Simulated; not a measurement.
# TlClO4Ca2HgCd, PBE: a self-consistent calculation at fixed positions

Program: an electronic-structure code (development build), plane waves with its own PAW datasets. The cell is a stack of two films. It was generated, and needn't be a real material.

## Input

Lengths are in Å, energies in eV and positions fractional. Keys for the starting density, mixing and convergence are left out.

```yaml
crystal:
  lattice:
    - [5.256695, -0.045434, -0.007963]
    - [2.589001, 4.507102, -0.055294]
    - [-0.013399, -0.099704, 9.113939]
  atoms:
    - { symbol: Tl, position: [0.357173, 0.384321, 0.109403] }
    - { symbol: Cl, position: [0.03108, 0.05806, 0.349865] }
    - { symbol: O, position: [0.162767, 0.249088, 0.411333] }
    - { symbol: O, position: [0.962532, 0.094896, 0.152162] }
    - { symbol: O, position: [0.188266, 0.737816, 0.41469] }
    - { symbol: O, position: [0.656985, 0.251437, 0.421117] }
    - { symbol: Ca, position: [0.958595, 0.202781, 0.712727] }
    - { symbol: Hg, position: [0.6565, 0.883219, 0.597481] }
    - { symbol: Cd, position: [0.623142, 0.870904, 0.926418] }
    - { symbol: Ca, position: [0.301912, 0.53555, 0.828244] }
kpoints:
  mp_grid: { grid: [4, 4, 2], shift: [0.0, 0.0, 0.5] }
magnetization:
  spin_polarized: false
scf:
  occupations: { method: fermi_dirac }
  lower_state_search: "off"
hamiltonian:
  pseudopotentials: { kind: paw }
  xc: pbe
basis:
  ecutwfc: 420
```

## Result

- Free energy: -40482.6275 eV per cell, -4048.2627 eV per atom (its zero depends on the PAW datasets)
- Energy extrapolated to zero smearing: -40482.5552 eV per cell
- Valence electrons: 104
- k-points at the start of the run: 16
- Spin: not polarised

Electrons near each atom are the smooth valence density's integral over a sphere (radii in Å: Tl 1.40, Cl 1.28, O 0.95, Ca 1.40, Hg 1.40, Cd 1.40). The spheres may overlap, only waves up to 11 Å⁻¹ are summed, and the values aren't ionic charges.

| Atom | Electrons |
|---|---|
| Tl 1 | 11.21 |
| Cl 2 | 7.76 |
| O 3 | 5.71 |
| O 4 | 5.45 |
| O 5 | 5.66 |
| O 6 | 5.47 |
| Ca 7 | 8.42 |
| Hg 8 | 18.54 |
| Cd 9 | 18.77 |
| Ca 10 | 8.57 |

Long-wave Fourier components of the smooth valence density, as its integral over the cell times exp(-iG·r), in electrons:

| h k l | d, Å | Re | Im |
|---|---|---|---|
| 0 0 1 | 9.112 | -2.38 | 9.88 |
| 1 0 0 | 4.581 | -10.3 | 7.89 |
| 0 0 2 | 4.556 | 11.2 | 5.06 |
| 0 1 0 | 4.529 | 19.5 | 1.04 |
| 1 1 0 | 4.512 | -11.2 | 10.9 |
| 1 0 1 | 4.107 | -26.3 | -14.9 |
| 0 1 -1 | 4.092 | 8.09 | -1.90 |
| 1 0 -1 | 4.079 | 3.98 | 6.38 |
| 1 1 -1 | 4.066 | -6.92 | 23.3 |
| 1 1 1 | 4.021 | -3.04 | -12.2 |
| 0 1 1 | 4.020 | -23.6 | 8.34 |
| 0 1 -2 | 3.248 | 12.7 | 13.9 |
| 1 0 2 | 3.244 | -7.69 | 7.95 |
| 1 1 -2 | 3.228 | -20.0 | 1.97 |

This state isn't known to be the ground state.
